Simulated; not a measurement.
# Ti2Ge2Er2, PBE: a self-consistent calculation at fixed positions

Program: an electronic-structure code (development build), plane waves with its own PAW datasets. The cell matches entry 1532022 of the Crystallography Open Database, at 1.018 times its volume per atom.

## Input

Lengths are in Å, energies in eV and positions fractional. Keys for the starting density, mixing and convergence are left out.

```yaml
crystal:
  lattice:
    - [4.03444282, 0.0, 0.0]
    - [0.0, 4.03444282, 0.0]
    - [0.0, 0.0, 7.58756498]
  atoms:
    - { symbol: Ti, position: [0.75, 0.25, 0.0], spin: 1.0 }
    - { symbol: Ti, position: [0.25, 0.75, 0.0], spin: 1.0 }
    - { symbol: Ge, position: [0.25, 0.25, 0.2491] }
    - { symbol: Ge, position: [0.75, 0.75, 0.7509] }
    - { symbol: Er, position: [0.25, 0.25, 0.6569], spin: 3.0 }
    - { symbol: Er, position: [0.75, 0.75, 0.3431], spin: 3.0 }
kpoints:
  mp_grid: { grid: [5, 5, 3], shift: [0.0, 0.0, 0.0] }
magnetization:
  spin_polarized: true
scf:
  occupations: { method: cold, width: 0.2933 }
hamiltonian:
  pseudopotentials: { kind: paw }
  xc: pbe
basis:
  ecutwfc: 420
```

## Result

- Free energy: -37767.4908 eV per cell, -6294.5818 eV per atom (its zero depends on the PAW datasets)
- Energy extrapolated to zero smearing: -37767.4763 eV per cell
- Valence electrons: 96
- k-points at the start of the run: 38 (the crystal's symmetry wasn't imposed)
- Spin: collinear
- Total spin moment of the cell: about 4.6 μB

Electrons near each atom are the smooth valence density's integral over a sphere (radii in Å: Ti 1.40, Ge 1.40, Er 1.40). The spheres may overlap, only waves up to 11 Å⁻¹ are summed, and the values aren't ionic charges. The spin moments are the program's own, from other spheres that don't overlap.

| Atom | Electrons | Spin moment, μB |
|---|---|---|
| Ti 1 | 10.90 | -0.28 |
| Ti 2 | 10.90 | -0.28 |
| Ge 3 | 13.14 | 0.00 |
| Ge 4 | 13.14 | 0.00 |
| Er 5 | 19.93 | 2.62 |
| Er 6 | 19.93 | 2.62 |

Long-wave Fourier components of the smooth valence density, as its integral over the cell times exp(-iG·r), in electrons:

| h k l | d, Å | Re | Im |
|---|---|---|---|
| 0 0 1 | 7.588 | -0.27 | 0.00 |
| 0 0 2 | 3.794 | -17.8 | 0.00 |
| 0 1 1 | 3.562 | 5.40 | 0.00 |
| 0 1 -1 | 3.562 | -5.40 | 0.00 |
| 1 0 1 | 3.562 | 5.40 | 0.00 |
| 1 0 -1 | 3.562 | -5.40 | 0.00 |
| 1 1 0 | 2.853 | -33.0 | -0.01 |
| 1 -1 0 | 2.853 | 33.0 | 0.00 |
| 0 1 2 | 2.764 | -25.2 | 0.00 |
| 0 1 -2 | 2.764 | 25.2 | 0.00 |
| 1 0 2 | 2.764 | -25.2 | 0.00 |
| 1 0 -2 | 2.764 | 25.2 | 0.00 |
| 1 1 1 | 2.670 | 27.7 | 0.00 |
| 1 1 -1 | 2.670 | 27.7 | 0.00 |

This state isn't known to be the ground state. An open f shell has many self-consistent states, and a run often ends in a higher one.
